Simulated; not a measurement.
# Tl2Ga2Se4, PBE: a self-consistent calculation at fixed positions

Program: an electronic-structure code (development build), plane waves with its own PAW datasets. The cell is strained, with displaced atoms. It was generated, and needn't be a real material.

## Input

Lengths are in Å, energies in eV and positions fractional. Keys for the starting density, mixing and convergence are left out.

```yaml
crystal:
  lattice:
    - [0.027247, 0.076314, 6.472942]
    - [4.075264, -4.015547, 3.205683]
    - [4.017223, 3.984753, -3.17149]
  atoms:
    - { symbol: Tl, position: [0.268656, 0.984245, 0.017214], spin: 0.125 }
    - { symbol: Tl, position: [0.756928, 0.003285, 0.012897], spin: 0.125 }
    - { symbol: Ga, position: [0.729741, 0.515943, 0.500503], spin: 0.125 }
    - { symbol: Ga, position: [0.284568, 0.463302, 0.505652], spin: 0.125 }
    - { symbol: Se, position: [0.671414, 0.501066, 0.82084], spin: 0.125 }
    - { symbol: Se, position: [0.171743, 0.186229, 0.511238], spin: 0.125 }
    - { symbol: Se, position: [0.336246, 0.501646, 0.188935], spin: 0.125 }
    - { symbol: Se, position: [0.827572, 0.80334, 0.489566], spin: 0.125 }
kpoints:
  mp_grid: { grid: [4, 3, 3], shift: [0.5, 0.5, 0.5] }
magnetization:
  spin_polarized: true
scf:
  occupations: { method: fermi_dirac, width: 0.0698 }
hamiltonian:
  pseudopotentials: { kind: paw }
  xc: pbe
basis:
  ecutwfc: 420
total_charge: 1.0
```

## Result

- Free energy: -52341.5832 eV per cell, -6542.6979 eV per atom (its zero depends on the PAW datasets)
- Energy extrapolated to zero smearing: -52341.5421 eV per cell
- Valence electrons: 115
- k-points at the start of the run: 18
- Spin: collinear, with every site's spin moment under 0.01 μB

Electrons near each atom are the smooth valence density's integral over a sphere (radii in Å: Tl 1.40, Ga 1.40, Se 1.40). The spheres may overlap, only waves up to 11 Å⁻¹ are summed, and the values aren't ionic charges.

| Atom | Electrons |
|---|---|
| Tl 1 | 11.06 |
| Tl 2 | 11.06 |
| Ga 3 | 12.25 |
| Ga 4 | 12.19 |
| Se 5 | 15.01 |
| Se 6 | 14.96 |
| Se 7 | 15.03 |
| Se 8 | 14.94 |

Long-wave Fourier components of the smooth valence density, as its integral over the cell times exp(-iG·r), in electrons:

| h k l | d, Å | Re | Im |
|---|---|---|---|
| 0 1 0 | 5.738 | -19.6 | -0.06 |
| 0 0 1 | 5.694 | -18.7 | -1.82 |
| 1 0 0 | 5.109 | -5.23 | 0.59 |
| 1 1 0 | 5.075 | -3.74 | -1.10 |
| 1 0 -1 | 5.033 | 4.83 | -0.06 |
| 1 1 -1 | 4.992 | 1.11 | 0.69 |
| 0 1 1 | 4.046 | 20.4 | 0.11 |
| 0 1 -1 | 4.037 | 16.7 | 3.42 |
| 2 1 -1 | 3.236 | 11.9 | 0.80 |
| 1 -1 0 | 3.186 | 38.3 | -1.36 |
| 1 0 1 | 3.181 | -28.9 | 1.13 |
| 1 1 1 | 3.175 | 38.0 | -0.91 |
| 1 -1 -1 | 3.169 | -42.6 | 0.98 |
| 1 2 0 | 3.161 | -28.2 | -0.72 |

This state isn't known to be the ground state.
